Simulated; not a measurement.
# N4Be4Ca2, PBE: a self-consistent calculation at fixed positions

Program: an electronic-structure code (development build), plane waves with its own PAW datasets. The cell is strained, with displaced atoms. It was generated, and needn't be a real material.

## Input

Lengths are in Å, energies in eV and positions fractional. Keys for the starting density, mixing and convergence are left out.

```yaml
crystal:
  lattice:
    - [-2.892373, 2.750551, 3.495864]
    - [2.697544, -2.805618, 3.382882]
    - [2.871364, 2.784609, -3.54038]
  atoms:
    - { symbol: "N", position: [0.336312, 0.823977, 0.157142] }
    - { symbol: "N", position: [0.82809, 0.659558, 0.490371] }
    - { symbol: "N", position: [0.67567, 0.159549, 0.840146] }
    - { symbol: "N", position: [0.170132, 0.334164, 0.495283] }
    - { symbol: Be, position: [0.862008, 0.369294, 0.244744] }
    - { symbol: Be, position: [0.382626, 0.131871, 0.516811] }
    - { symbol: Be, position: [0.132812, 0.626175, 0.750167] }
    - { symbol: Be, position: [0.607788, 0.863991, 0.476354] }
    - { symbol: Ca, position: [0.256886, 0.247663, 0.015988] }
    - { symbol: Ca, position: [0.749785, 0.745225, 0.98725] }
kpoints:
  mp_grid: { grid: [4, 4, 5], shift: [0.5, 0.5, 0.5] }
magnetization:
  spin_polarized: false
scf:
  occupations: { method: fermi_dirac, width: 0.0352 }
  lower_state_search: "off"
hamiltonian:
  pseudopotentials: { kind: paw }
  xc: pbe
basis:
  ecutwfc: 420
```

## Result

- Free energy: -5551.3719 eV per cell, -555.1372 eV per atom (its zero depends on the PAW datasets)
- Energy extrapolated to zero smearing: -5551.3719 eV per cell
- Valence electrons: 48
- k-points at the start of the run: 40
- Spin: not polarised

Electrons near each atom are the smooth valence density's integral over a sphere (radii in Å: N 1.02, Be 1.31, Ca 1.40). The spheres may overlap, only waves up to 11 Å⁻¹ are summed, and the values aren't ionic charges.

| Atom | Electrons |
|---|---|
| N 1 | 5.11 |
| N 2 | 5.07 |
| N 3 | 5.08 |
| N 4 | 5.07 |
| Be 5 | 4.11 |
| Be 6 | 3.68 |
| Be 7 | 3.95 |
| Be 8 | 4.00 |
| Ca 9 | 8.56 |
| Ca 10 | 8.56 |

Long-wave Fourier components of the smooth valence density, as the integral over the cell of the density times exp(-iG·r), in electrons:

| h k l | d, Å | Re | Im |
|---|---|---|---|
| 1 0 -1 | 4.448 | 0.68 | -0.02 |
| 0 1 -1 | 4.345 | 1.52 | -0.25 |
| 1 0 0 | 4.276 | -0.60 | 0.17 |
| 0 1 0 | 4.208 | -0.42 | 0.13 |
| 1 -1 0 | 3.939 | 7.64 | 0.10 |
| 0 0 1 | 3.907 | 7.99 | -0.53 |
| 1 1 -1 | 3.435 | 6.36 | -0.20 |
| 1 -1 -1 | 2.781 | 3.65 | 0.18 |
| 1 -1 1 | 2.767 | 3.45 | -0.36 |
| 1 1 -2 | 2.648 | -13.6 | 0.20 |
| 2 0 -1 | 2.626 | -13.7 | 0.72 |
| 0 2 -1 | 2.553 | -13.6 | -1.13 |
| 1 1 0 | 2.516 | -13.0 | -0.16 |
| 2 -1 -1 | 2.377 | -6.96 | 0.67 |

This state isn't known to be the ground state.
